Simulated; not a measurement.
# F6NaFeCs2, r2SCAN: a self-consistent calculation at fixed positions

Program: an electronic-structure code (development build), plane waves with its own PAW datasets. The cell is a known structure type with other elements put in, then strained and with its atoms displaced. It was generated, and needn't be a real material.

## Input

Lengths are in Å, energies in eV and positions fractional. Keys for the starting density, mixing and convergence are left out.

```yaml
crystal:
  lattice:
    - [-0.006682, 4.534339, 4.511173]
    - [4.339819, -0.003193, 4.507684]
    - [4.266266, 4.457296, 0.07036]
  atoms:
    - { symbol: F, position: [0.780151, 0.185709, 0.211409] }
    - { symbol: F, position: [0.230448, 0.760261, 0.232738] }
    - { symbol: F, position: [0.203649, 0.773609, 0.782089] }
    - { symbol: F, position: [0.770796, 0.200913, 0.782433] }
    - { symbol: F, position: [0.230114, 0.198052, 0.813627] }
    - { symbol: F, position: [0.782462, 0.805094, 0.197673] }
    - { symbol: Na, position: [0.511033, 0.522264, 0.486585] }
    - { symbol: Fe, position: [0.971115, 0.020309, 0.012756] }
    - { symbol: Cs, position: [0.259336, 0.268241, 0.236264] }
    - { symbol: Cs, position: [0.753954, 0.749477, 0.760248] }
kpoints:
  mp_grid: { grid: [4, 4, 4], shift: [0.0, 0.5, 0.0] }
magnetization:
  spin_polarized: true
  magnetic_field: -55.29
scf:
  occupations: { method: fermi_dirac }
hamiltonian:
  pseudopotentials: { kind: paw }
  xc: r2scan
basis:
  ecutwfc: 500
```

## Result

- Free energy: -22214.8919 eV per cell, -2221.4892 eV per atom (its zero depends on the PAW datasets)
- Energy extrapolated to zero smearing: -22214.8918 eV per cell
- Valence electrons: 85
- k-points at the start of the run: 32
- Spin: collinear
- Total spin moment of the cell: about -5.0 μB

Electrons near each atom are the smooth valence density's integral over a sphere (radii in Å: F 0.96, Na 1.40, Fe 1.40, Cs 1.40). The spheres may overlap, only waves up to 11 Å⁻¹ are summed, and the values aren't ionic charges. The spin moments are the program's own, from other spheres that don't overlap.

| Atom | Electrons | Spin moment, μB |
|---|---|---|
| F 1 | 6.95 | -0.19 |
| F 2 | 6.71 | -0.07 |
| F 3 | 6.73 | -0.06 |
| F 4 | 6.74 | -0.10 |
| F 5 | 6.73 | -0.09 |
| F 6 | 6.79 | -0.12 |
| Na 7 | 8.20 | 0.00 |
| Fe 8 | 17.18 | -3.53 |
| Cs 9 | 6.70 | 0.00 |
| Cs 10 | 6.70 | 0.00 |

Long-wave Fourier components of the smooth valence density, as the integral over the cell of the density times exp(-iG·r), in electrons:

| h k l | d, Å | Re | Im |
|---|---|---|---|
| 1 0 0 | 5.140 | 12.4 | 2.84 |
| 0 1 0 | 5.138 | 15.4 | 0.26 |
| 1 1 1 | 5.130 | 12.2 | 1.27 |
| 0 0 1 | 5.023 | 16.2 | -1.81 |
| 1 0 1 | 4.496 | 22.9 | 2.38 |
| 1 1 0 | 4.473 | 24.0 | 4.50 |
| 0 1 1 | 4.306 | 24.3 | -3.90 |
| 2 1 1 | 3.198 | 13.7 | 3.06 |
| 0 1 -1 | 3.145 | 16.4 | -3.29 |
| 1 -1 0 | 3.139 | 14.7 | 5.81 |
| 1 2 1 | 3.126 | 15.9 | -4.43 |
| 1 1 2 | 3.082 | 14.4 | -5.69 |
| 1 0 -1 | 3.078 | 15.3 | 1.79 |
| 2 0 1 | 2.722 | 1.65 | 3.89 |

This state isn't known to be the ground state.
